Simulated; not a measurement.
# Mg2N4Be4, PBE: a self-consistent calculation at fixed positions

Program: an electronic-structure code (development build), plane waves with its own PAW datasets. The cell is strained, with displaced atoms. It was generated, and needn't be a real material.

## Input

Lengths are in Å, energies in eV and positions fractional. Keys for the starting density, mixing and convergence are left out.

```yaml
crystal:
  lattice:
    - [4.348972, 2.539118, -0.023773]
    - [-1.455638, 2.549476, -0.001743]
    - [1.427703, 2.529884, 5.036281]
  atoms:
    - { symbol: Mg, position: [0.972434, 0.10488, 0.007446] }
    - { symbol: Mg, position: [0.480191, 0.51616, 0.998971] }
    - { symbol: "N", position: [0.978613, 0.398858, 0.301426] }
    - { symbol: "N", position: [0.507013, 0.830131, 0.309483] }
    - { symbol: "N", position: [0.514764, 0.188969, 0.691772] }
    - { symbol: "N", position: [0.935916, 0.632658, 0.760056] }
    - { symbol: Be, position: [0.27204, 0.650818, 0.688297] }
    - { symbol: Be, position: [0.797293, 0.234985, 0.65196] }
    - { symbol: Be, position: [0.139214, 0.7576, 0.405257] }
    - { symbol: Be, position: [0.66429, 0.251293, 0.376078] }
kpoints:
  mp_grid: { grid: [4, 6, 4], shift: [0.5, 0.5, 0.5] }
magnetization:
  spin_polarized: false
scf:
  occupations: { method: fermi_dirac }
  lower_state_search: "off"
hamiltonian:
  pseudopotentials: { kind: paw }
  xc: pbe
basis:
  ecutwfc: 420
```

## Result

- Free energy: -5759.8962 eV per cell, -575.9896 eV per atom (its zero depends on the PAW datasets)
- Energy extrapolated to zero smearing: -5759.8962 eV per cell
- Valence electrons: 48
- k-points at the start of the run: 48
- Spin: not polarised

Electrons near each atom are the smooth valence density's integral over a sphere (radii in Å: Mg 1.40, N 1.02, Be 1.31). The spheres may overlap, only waves up to 11 Å⁻¹ are summed, and the values aren't ionic charges.

| Atom | Electrons |
|---|---|
| Mg 1 | 10.01 |
| Mg 2 | 9.67 |
| N 3 | 5.20 |
| N 4 | 5.09 |
| N 5 | 5.30 |
| N 6 | 5.26 |
| Be 7 | 3.58 |
| Be 8 | 4.89 |
| Be 9 | 3.51 |
| Be 10 | 4.76 |

Long-wave Fourier components of the smooth valence density, as the integral over the cell of the density times exp(-iG·r), in electrons:

| h k l | d, Å | Re | Im |
|---|---|---|---|
| 0 0 1 | 5.049 | 9.50 | 0.41 |
| 1 0 0 | 4.523 | -0.18 | 3.43 |
| 1 0 1 | 4.489 | 0.71 | -0.48 |
| 0 1 0 | 2.820 | -3.79 | -3.43 |
| 0 1 1 | 2.818 | -0.64 | -3.18 |
| 1 0 -1 | 2.811 | 2.23 | 0.42 |
| 1 0 2 | 2.786 | -0.92 | -0.04 |
| 1 1 1 | 2.547 | 4.53 | -2.69 |
| 1 -1 0 | 2.526 | 3.15 | 4.86 |
| 0 0 2 | 2.524 | 2.86 | 1.84 |
| 2 0 1 | 2.518 | 8.51 | 3.12 |
| 1 1 0 | 2.279 | 6.15 | -2.85 |
| 1 1 2 | 2.269 | 20.7 | -4.97 |
| 1 -1 -1 | 2.262 | 4.43 | 4.59 |

This state isn't known to be the ground state.
